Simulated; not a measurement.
# S2Tl4Se, r2SCAN: a self-consistent calculation at fixed positions

Program: an electronic-structure code (development build), plane waves with its own PAW datasets. The cell is a crystal's, with a point defect. It was generated, and needn't be a real material.

## Input

Lengths are in Å, energies in eV and positions fractional. Keys for the starting density, mixing and convergence are left out.

```yaml
crystal:
  lattice:
    - [6.428267, -0.016177, -0.058276]
    - [-3.228144, 5.573674, -0.085547]
    - [-0.076128, -0.172993, 8.700925]
  atoms:
    - { symbol: S, position: [0.332211, 0.658596, 0.250887] }
    - { symbol: S, position: [0.673708, 0.336296, 0.750632] }
    - { symbol: Tl, position: [0.997513, 0.00243, 0.000152] }
    - { symbol: Tl, position: [0.002839, 0.996828, 0.504277] }
    - { symbol: Tl, position: [0.676464, 0.330029, 0.247134] }
    - { symbol: Tl, position: [0.330199, 0.660687, 0.745253] }
    - { symbol: Se, position: [0.512378, 0.076754, 0.529448] }
kpoints:
  mp_grid: { grid: [3, 3, 2], shift: [0.5, 0.5, 0.5] }
magnetization:
  spin_polarized: false
scf:
  occupations: { method: fermi_dirac }
  lower_state_search: "off"
hamiltonian:
  pseudopotentials: { kind: paw }
  xc: r2scan
basis:
  ecutwfc: 500
```

## Result

- Free energy: -53122.9645 eV per cell, -7588.9949 eV per atom (its zero depends on the PAW datasets)
- Energy extrapolated to zero smearing: -53122.9535 eV per cell
- Valence electrons: 80
- k-points at the start of the run: 9
- Spin: not polarised

Electrons near each atom are the smooth valence density's integral over a sphere (radii in Å: S 1.32, Tl 1.40, Se 1.40). The spheres may overlap, only waves up to 11 Å⁻¹ are summed, and the values aren't ionic charges.

| Atom | Electrons |
|---|---|
| S 1 | 4.97 |
| S 2 | 5.11 |
| Tl 3 | 11.06 |
| Tl 4 | 11.11 |
| Tl 5 | 11.13 |
| Tl 6 | 11.11 |
| Se 7 | 14.94 |

Long-wave Fourier components of the smooth valence density, as its integral over the cell times exp(-iG·r), in electrons:

| h k l | d, Å | Re | Im |
|---|---|---|---|
| 0 0 1 | 8.694 | -15.1 | 2.94 |
| 1 -1 0 | 5.579 | -8.15 | -4.79 |
| 0 1 0 | 5.562 | 17.4 | -6.81 |
| 1 0 0 | 5.552 | -7.81 | 1.28 |
| 0 1 -1 | 4.774 | -3.83 | 3.17 |
| 1 0 -1 | 4.757 | 4.07 | 2.09 |
| 1 -1 1 | 4.705 | 4.41 | 4.03 |
| 1 -1 -1 | 4.685 | 19.8 | 6.82 |
| 1 0 1 | 4.605 | 22.1 | -2.62 |
| 0 1 1 | 4.601 | -19.6 | 7.43 |
| 0 0 2 | 4.347 | 3.84 | -6.09 |
| 0 1 -2 | 3.495 | 39.1 | -0.93 |
| 1 0 -2 | 3.484 | 15.1 | -3.50 |
| 1 -1 2 | 3.437 | 15.4 | -1.00 |

This state isn't known to be the ground state.
